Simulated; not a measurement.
# Fe4Y2, a composed functional: a self-consistent calculation at fixed positions

Program: an electronic-structure code (development build), plane waves with its own PAW datasets. The cell is a known structure type with other elements put in, at an estimated volume. It was generated, and needn't be a real material.

## Input

Lengths are in Å, energies in eV and positions fractional. Keys for the starting density, mixing and convergence are left out.

```yaml
crystal:
  lattice:
    - [0.0, 3.780426, 3.780426]
    - [3.780426, 0.0, 3.780426]
    - [3.780426, 3.780426, 0.0]
  atoms:
    - { symbol: Fe, position: [0.625, 0.625, 0.625] }
    - { symbol: Fe, position: [0.125, 0.625, 0.625] }
    - { symbol: Fe, position: [0.625, 0.625, 0.125] }
    - { symbol: Fe, position: [0.625, 0.125, 0.625] }
    - { symbol: "Y", position: [0.0, 0.0, 0.0] }
    - { symbol: "Y", position: [0.25, 0.25, 0.25] }
kpoints:
  mp_grid: { grid: [3, 3, 3], shift: [0, 0, 0] }
magnetization:
  spin_polarized: false
scf:
  occupations: { method: gaussian, width: 0.0441 }
hamiltonian:
  pseudopotentials: { kind: paw }
  xc: { preset: r2scan0, exx: 0.257 }
basis:
  ecutwfc: 500
```

## Result

The hybrid ran on the mesh above. Its free energy and density were then corrected to a 4×4×4 mesh, by adding the change that an r2SCAN run showed between the two meshes.

- Free energy: -25642.3809 eV per cell, -4273.7301 eV per atom (its zero depends on the PAW datasets)
- Valence electrons: 86
- k-points at the start of the run: 4
- Spin: not polarised

Electrons near each atom are the smooth valence density's integral over a sphere (radii in Å: Fe 1.40, Y 1.40). The spheres may overlap, only waves up to 11 Å⁻¹ are summed, and the values aren't ionic charges.

| Atom | Electrons |
|---|---|
| Fe 1 | 15.54 |
| Fe 2 | 15.54 |
| Fe 3 | 15.54 |
| Fe 4 | 15.54 |
| Y 5 | 8.87 |
| Y 6 | 8.87 |

Long-wave Fourier components of the smooth valence density, as its integral over the cell times exp(-iG·r), in electrons:

| h k l | d, Å | Re | Im |
|---|---|---|---|
| 1 1 1 | 4.365 | -11.8 | -11.8 |
| 0 0 1 | 4.365 | -11.8 | 11.8 |
| 0 1 0 | 4.365 | -11.8 | 11.8 |
| 1 0 0 | 4.365 | -11.8 | 11.8 |
| 1 1 2 | 2.673 | 8.90 | 0.00 |
| 1 -1 0 | 2.673 | 8.90 | 0.00 |
| 0 1 -1 | 2.673 | 8.90 | 0.00 |
| 1 0 -1 | 2.673 | 8.90 | 0.00 |
| 1 2 1 | 2.673 | 8.90 | 0.00 |
| 2 1 1 | 2.673 | 8.90 | 0.00 |
| 0 2 1 | 2.280 | 17.0 | 17.0 |
| 1 2 2 | 2.280 | 17.0 | -17.0 |
| 1 -1 1 | 2.280 | 17.0 | -17.0 |
| 1 -1 -1 | 2.280 | 17.0 | 17.0 |

This state isn't known to be the ground state.
